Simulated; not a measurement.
# Cu2CaS2, a composed functional: a self-consistent calculation at fixed positions

Program: an electronic-structure code (development build), plane waves with its own PAW datasets. The cell is strained, with displaced atoms. It was generated, and needn't be a real material.

## Input

Lengths are in Å, energies in eV and positions fractional. Keys for the starting density, mixing and convergence are left out.

```yaml
crystal:
  lattice:
    - [2.008052, 3.423897, 0.015175]
    - [-2.032331, 3.437914, 0.015925]
    - [-0.001242, 0.029727, 6.573252]
  atoms:
    - { symbol: Cu, position: [0.323733, 0.342949, 0.382581], spin: 1.0 }
    - { symbol: Cu, position: [0.67318, 0.661421, 0.619574], spin: 1.0 }
    - { symbol: Ca, position: [0.002853, 0.005964, 0.007874] }
    - { symbol: S, position: [0.330361, 0.322953, 0.744385] }
    - { symbol: S, position: [0.690683, 0.652155, 0.253868] }
kpoints:
  mp_grid: { grid: [3, 3, 2], shift: [0, 0, 0] }
magnetization:
  spin_polarized: true
scf:
  occupations: { method: fermi_dirac, width: 0.1352 }
hamiltonian:
  pseudopotentials: { kind: paw }
  xc:
    exchange: pbe
    correlation: pbe
    exx: [{ coeff: 0.191, omega: 0.978 }, { coeff: 0.059 }]
basis:
  ecutwfc: 420
```

## Result

The hybrid ran on the mesh above. Its free energy and density were then corrected to a 5×5×3 mesh, by adding the change that a PBE run showed between the two meshes.

- Free energy: -16875.9760 eV per cell, -3375.1952 eV per atom (its zero depends on the PAW datasets)
- Valence electrons: 60
- k-points at the start of the run: 10
- Spin: collinear, with every site's spin moment under 0.01 μB

Electrons near each atom are the smooth valence density's integral over a sphere (radii in Å: Cu 1.40, Ca 1.40, S 1.32). The spheres may overlap, only waves up to 11 Å⁻¹ are summed, and the values aren't ionic charges.

| Atom | Electrons |
|---|---|
| Cu 1 | 18.53 |
| Cu 2 | 18.51 |
| Ca 3 | 8.44 |
| S 4 | 5.45 |
| S 5 | 5.47 |

Long-wave Fourier components of the smooth valence density, as its integral over the cell times exp(-iG·r), in electrons:

| h k l | d, Å | Re | Im |
|---|---|---|---|
| 0 0 1 | 6.573 | -18.0 | -0.23 |
| 0 1 0 | 3.492 | -13.9 | -0.27 |
| 1 0 0 | 3.471 | -10.6 | -0.05 |
| 1 1 0 | 3.431 | -13.0 | -0.34 |
| 0 0 2 | 3.287 | 2.35 | -0.71 |
| 0 1 1 | 3.090 | 5.40 | 0.01 |
| 0 1 -1 | 3.078 | 29.6 | -0.49 |
| 1 0 1 | 3.075 | 2.80 | -0.71 |
| 1 0 -1 | 3.064 | 28.4 | 1.00 |
| 1 1 1 | 3.053 | 29.3 | -0.98 |
| 1 1 -1 | 3.030 | 3.80 | -0.02 |
| 0 1 2 | 2.399 | 26.7 | -1.04 |
| 1 0 2 | 2.392 | 27.8 | -0.69 |
| 0 1 -2 | 2.388 | -16.7 | 0.40 |

This state isn't known to be the ground state.
